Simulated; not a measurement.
# SnCu, PBE: a self-consistent calculation at fixed positions

Program: an electronic-structure code (development build), plane waves with its own PAW datasets. The system is an isolated atom, molecule or cluster in a periodic box.

## Input

Lengths are in Å, energies in eV and positions fractional. Keys for the starting density, mixing and convergence are left out.

```yaml
crystal:
  lattice:
    - [6.126129, 0.0, 0.0]
    - [0.0, 9.605064, 0.0]
    - [0.0, 0.0, 11.276878]
  atoms:
    - { symbol: Sn, position: [0.072049, 0.110776, 0.927623] }
    - { symbol: Cu, position: [0.975747, 0.969219, 0.684896] }
kpoints:
  mp_grid: { grid: [1, 1, 1], shift: [0.0, 0.0, 0.0] }
magnetization:
  spin_polarized: false
scf:
  occupations: { method: fermi_dirac }
  lower_state_search: "off"
hamiltonian:
  pseudopotentials: { kind: paw }
  xc: pbe
basis:
  ecutwfc: 420
```

## Result

- Free energy: -12644.3523 eV per cell, -6322.1761 eV per atom (its zero depends on the PAW datasets)
- Energy extrapolated to zero smearing: -12644.2480 eV per cell
- Valence electrons: 33
- k-points at the start of the run: 1
- Spin: not polarised

Electrons near each atom are the smooth valence density's integral over a sphere (radii in Å: Sn 1.40, Cu 1.40). The spheres may overlap, only waves up to 11 Å⁻¹ are summed, and the values aren't ionic charges.

| Atom | Electrons |
|---|---|
| Sn 1 | 11.93 |
| Cu 2 | 17.96 |

Long-wave Fourier components of the smooth valence density, as its integral over the cell times exp(-iG·r), in electrons:

| h k l | d, Å | Re | Im |
|---|---|---|---|
| 0 0 1 | 11.277 | 4.49 | 23.0 |
| 0 1 0 | 9.605 | 28.1 | -4.78 |
| 0 1 1 | 7.312 | 1.82 | 12.1 |
| 0 1 -1 | 7.312 | 1.19 | -28.9 |
| 1 0 0 | 6.126 | 28.2 | -2.57 |
| 0 0 2 | 5.638 | -5.05 | -3.63 |
| 1 0 1 | 5.383 | 2.29 | 14.7 |
| 1 0 -1 | 5.383 | 2.72 | -25.8 |
| 1 1 0 | 5.165 | 20.8 | -4.50 |
| 1 -1 0 | 5.165 | 28.1 | 2.03 |
| 0 1 2 | 4.862 | 1.34 | -12.1 |
| 0 1 -2 | 4.862 | -14.2 | -0.96 |
| 0 2 0 | 4.803 | 17.6 | -4.27 |
| 1 1 1 | 4.696 | -3.18 | 5.48 |

This state isn't known to be the ground state.
